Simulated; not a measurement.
# S2Br4Cs2Pd, PBE: a self-consistent calculation at fixed positions

Program: an electronic-structure code (development build), plane waves with its own PAW datasets. The cell is a known structure type with other elements put in, then strained and with its atoms displaced. It was generated, and needn't be a real material.

## Input

Lengths are in Å, energies in eV and positions fractional. Keys for the starting density, mixing and convergence are left out.

```yaml
crystal:
  lattice:
    - [-4.005764, 3.96143, 4.357558]
    - [4.010458, -3.958147, 4.358836]
    - [3.994221, 3.946604, -4.354583]
  atoms:
    - { symbol: S, position: [0.331066, 0.325935, 0.989549] }
    - { symbol: S, position: [0.648568, 0.647974, 0.015602] }
    - { symbol: Br, position: [0.209748, 0.201131, 0.397927] }
    - { symbol: Br, position: [0.206219, 0.794123, 0.989551] }
    - { symbol: Br, position: [0.788469, 0.793508, 0.596121] }
    - { symbol: Br, position: [0.804475, 0.210726, 0.998253] }
    - { symbol: Cs, position: [0.757825, 0.259833, 0.520951] }
    - { symbol: Cs, position: [0.261444, 0.761423, 0.503744] }
    - { symbol: Pd, position: [0.009766, 0.006264, 0.012405] }
kpoints:
  mp_grid: { grid: [3, 3, 3], shift: [0.0, 0.0, 0.5] }
magnetization:
  spin_polarized: false
scf:
  occupations: { method: fermi_dirac, width: 0.0467 }
  lower_state_search: "off"
hamiltonian:
  pseudopotentials: { kind: paw }
  xc: pbe
total_charge: -2
basis:
  ecutwfc: 420
```

## Result

- Free energy: -31244.7237 eV per cell, -3471.6360 eV per atom (its zero depends on the PAW datasets)
- Energy extrapolated to zero smearing: -31244.7236 eV per cell
- Valence electrons: 78
- k-points at the start of the run: 14
- Spin: not polarised

Electrons near each atom are the smooth valence density's integral over a sphere (radii in Å: S 1.32, Br 1.40, Cs 1.40, Pd 1.40). The spheres may overlap, only waves up to 11 Å⁻¹ are summed, and the values aren't ionic charges.

| Atom | Electrons |
|---|---|
| S 1 | 5.11 |
| S 2 | 5.09 |
| Br 3 | 6.45 |
| Br 4 | 6.29 |
| Br 5 | 6.27 |
| Br 6 | 6.29 |
| Cs 7 | 6.74 |
| Cs 8 | 6.74 |
| Pd 9 | 17.94 |

Long-wave Fourier components of the smooth valence density, as its integral over the cell times exp(-iG·r), in electrons:

| h k l | d, Å | Re | Im |
|---|---|---|---|
| 0 1 0 | 5.899 | 16.7 | -1.04 |
| 1 0 -1 | 5.893 | 17.8 | -0.50 |
| 1 0 0 | 5.859 | 16.3 | -1.39 |
| 0 1 -1 | 5.855 | 15.9 | -0.17 |
| 1 -1 0 | 5.634 | 14.8 | -0.56 |
| 0 0 1 | 5.617 | 15.0 | -0.14 |
| 1 1 -1 | 4.358 | 19.5 | -1.06 |
| 1 -1 -1 | 4.002 | 16.5 | 2.15 |
| 1 -1 1 | 3.954 | 16.2 | -2.47 |
| 0 2 -1 | 3.447 | 19.0 | -0.34 |
| 2 0 -1 | 3.447 | 19.2 | -0.65 |
| 1 1 0 | 3.446 | 18.3 | -3.15 |
| 1 1 -2 | 3.441 | 20.1 | -0.20 |
| 1 -2 0 | 3.308 | 6.51 | 0.48 |

This state isn't known to be the ground state.
